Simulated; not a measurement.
# N4Nd4Rb2H2, r2SCAN: a self-consistent calculation at fixed positions

Program: an electronic-structure code (development build), plane waves with its own PAW datasets. The cell is a stack of two films. It was generated, and needn't be a real material.

## Input

Lengths are in Å, energies in eV and positions fractional. Keys for the starting density, mixing and convergence are left out.

```yaml
crystal:
  lattice:
    - [3.927299, -0.001655, 0.009902]
    - [1.962216, 3.380947, 0.004979]
    - [0.047575, 0.000155, 18.88819]
  atoms:
    - { symbol: "N", position: [0.980111, 0.813989, 0.033654] }
    - { symbol: "N", position: [0.329855, 0.113971, 0.163388] }
    - { symbol: "N", position: [0.643702, 0.46439, 0.293479] }
    - { symbol: "N", position: [0.993349, 0.810995, 0.431107] }
    - { symbol: Nd, position: [0.663997, 0.469373, 0.101742] }
    - { symbol: Nd, position: [0.995688, 0.789861, 0.228559] }
    - { symbol: Nd, position: [0.311897, 0.133862, 0.362644] }
    - { symbol: Nd, position: [0.638163, 0.468104, 0.498199] }
    - { symbol: Rb, position: [0.191282, 0.288742, 0.710892] }
    - { symbol: Rb, position: [0.516855, 0.639882, 0.934573] }
    - { symbol: H, position: [0.522408, 0.614792, 0.605773] }
    - { symbol: H, position: [0.860663, 0.962929, 0.823934] }
kpoints:
  mp_grid: { grid: [5, 5, 1], shift: [0.0, 0.5, 0.5] }
magnetization:
  spin_polarized: false
scf:
  occupations: { method: fermi_dirac }
hamiltonian:
  pseudopotentials: { kind: paw }
  xc: r2scan
basis:
  ecutwfc: 500
```

## Result

- Free energy: -37506.2495 eV per cell, -3125.5208 eV per atom (its zero depends on the PAW datasets)
- Energy extrapolated to zero smearing: -37505.6702 eV per cell
- Valence electrons: 96
- k-points at the start of the run: 13
- Spin: not polarised

Electrons near each atom are the smooth valence density's integral over a sphere (radii in Å: N 1.02, Nd 1.40, Rb 1.40, H 0.66). The spheres may overlap, only waves up to 11 Å⁻¹ are summed, and the values aren't ionic charges.

| Atom | Electrons |
|---|---|
| N 1 | 4.58 |
| N 2 | 4.77 |
| N 3 | 4.74 |
| N 4 | 4.73 |
| Nd 5 | 11.51 |
| Nd 6 | 11.58 |
| Nd 7 | 11.55 |
| Nd 8 | 11.56 |
| Rb 9 | 7.46 |
| Rb 10 | 7.51 |
| H 11 | 0.66 |
| H 12 | 0.59 |

Long-wave Fourier components of the smooth valence density, as its integral over the cell times exp(-iG·r), in electrons:

| h k l | d, Å | Re | Im |
|---|---|---|---|
| 0 0 1 | 18.888 | -2.54 | -30.9 |
| 0 0 2 | 9.444 | 1.37 | -0.70 |
| 0 0 3 | 6.296 | -2.15 | -8.89 |
| 0 0 4 | 4.722 | 4.32 | 7.77 |
| 0 0 5 | 3.778 | -12.0 | 2.48 |
| 1 0 0 | 3.397 | -4.03 | 2.53 |
| 1 1 0 | 3.395 | 6.12 | -6.35 |
| 0 1 0 | 3.382 | -9.71 | 2.34 |
| 1 0 1 | 3.346 | 3.13 | 1.82 |
| 1 1 1 | 3.344 | 6.00 | -2.13 |
| 1 0 -1 | 3.341 | -1.63 | 5.15 |
| 1 1 -1 | 3.339 | 0.74 | 3.18 |
| 0 1 1 | 3.329 | 3.33 | 5.22 |
| 0 1 -1 | 3.329 | -4.10 | 11.0 |

This state isn't known to be the ground state.
